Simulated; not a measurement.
# Ta3Ga6, LDA with spin-orbit coupling: a self-consistent calculation at fixed positions

Program: an electronic-structure code (development build), plane waves with its own PAW datasets. The cell is a known structure type with other elements put in, at an estimated volume. It was generated, and needn't be a real material.

## Input

Lengths are in Å, energies in eV and positions fractional. Keys for the starting density, mixing and convergence are left out.

```yaml
crystal:
  lattice:
    - [2.4626, 4.265348, 0.0]
    - [-2.4626, 4.265348, 0.0]
    - [0.0, 0.0, 6.767915]
  atoms:
    - { symbol: Ta, position: [0.5, 0.5, 0.5] }
    - { symbol: Ta, position: [0.5, 0.0, 0.83333] }
    - { symbol: Ta, position: [0.0, 0.5, 0.16667] }
    - { symbol: Ga, position: [0.15926, 0.15926, 0.5] }
    - { symbol: Ga, position: [0.84074, 0.31852, 0.83333] }
    - { symbol: Ga, position: [0.68148, 0.15926, 0.16667] }
    - { symbol: Ga, position: [0.84074, 0.84074, 0.5] }
    - { symbol: Ga, position: [0.15926, 0.68148, 0.83333] }
    - { symbol: Ga, position: [0.31852, 0.84074, 0.16667] }
kpoints:
  mp_grid: { grid: [4, 4, 3], shift: [0.0, 0.0, 0.0] }
magnetization:
  noncollinear: true
  spin_orbit: true
scf:
  occupations: { method: fermi_dirac }
hamiltonian:
  pseudopotentials: { kind: paw_fr }
  xc: lda
basis:
  ecutwfc: 420
```

## Result

- Free energy: -51355.6849 eV per cell, -5706.1872 eV per atom (its zero depends on the PAW datasets)
- Energy extrapolated to zero smearing: -51355.5590 eV per cell
- Valence electrons: 117
- k-points at the start of the run: 8
- Spin: spinor wavefunctions, with every site's spin moment under 0.01 μB

Electrons near each atom are the smooth valence density's integral over a sphere (radii in Å: Ta 1.40, Ga 1.40). The spheres may overlap, only waves up to 11 Å⁻¹ are summed, and the values aren't ionic charges.

| Atom | Electrons |
|---|---|
| Ta 1 | 11.20 |
| Ta 2 | 11.20 |
| Ta 3 | 11.20 |
| Ga 4 | 12.38 |
| Ga 5 | 12.39 |
| Ga 6 | 12.39 |
| Ga 7 | 12.38 |
| Ga 8 | 12.39 |
| Ga 9 | 12.39 |

Long-wave Fourier components of the smooth valence density, as its integral over the cell times exp(-iG·r), in electrons:

| h k l | d, Å | Re | Im |
|---|---|---|---|
| 0 1 0 | 4.265 | 5.01 | 0.00 |
| 1 0 0 | 4.265 | 5.01 | 0.00 |
| 1 1 0 | 4.265 | 5.01 | 0.00 |
| 0 1 1 | 3.608 | -1.59 | -2.75 |
| 0 1 -1 | 3.608 | -1.59 | 2.75 |
| 1 0 1 | 3.608 | -1.59 | 2.75 |
| 1 0 -1 | 3.608 | -1.59 | -2.75 |
| 1 1 1 | 3.608 | 3.17 | 0.00 |
| 1 1 -1 | 3.608 | 3.17 | 0.00 |
| 0 1 2 | 2.651 | 2.56 | -4.44 |
| 0 1 -2 | 2.651 | 2.56 | 4.44 |
| 1 0 2 | 2.651 | 2.56 | 4.44 |
| 1 0 -2 | 2.651 | 2.56 | -4.44 |
| 1 1 2 | 2.651 | -5.12 | 0.00 |

This state isn't known to be the ground state.
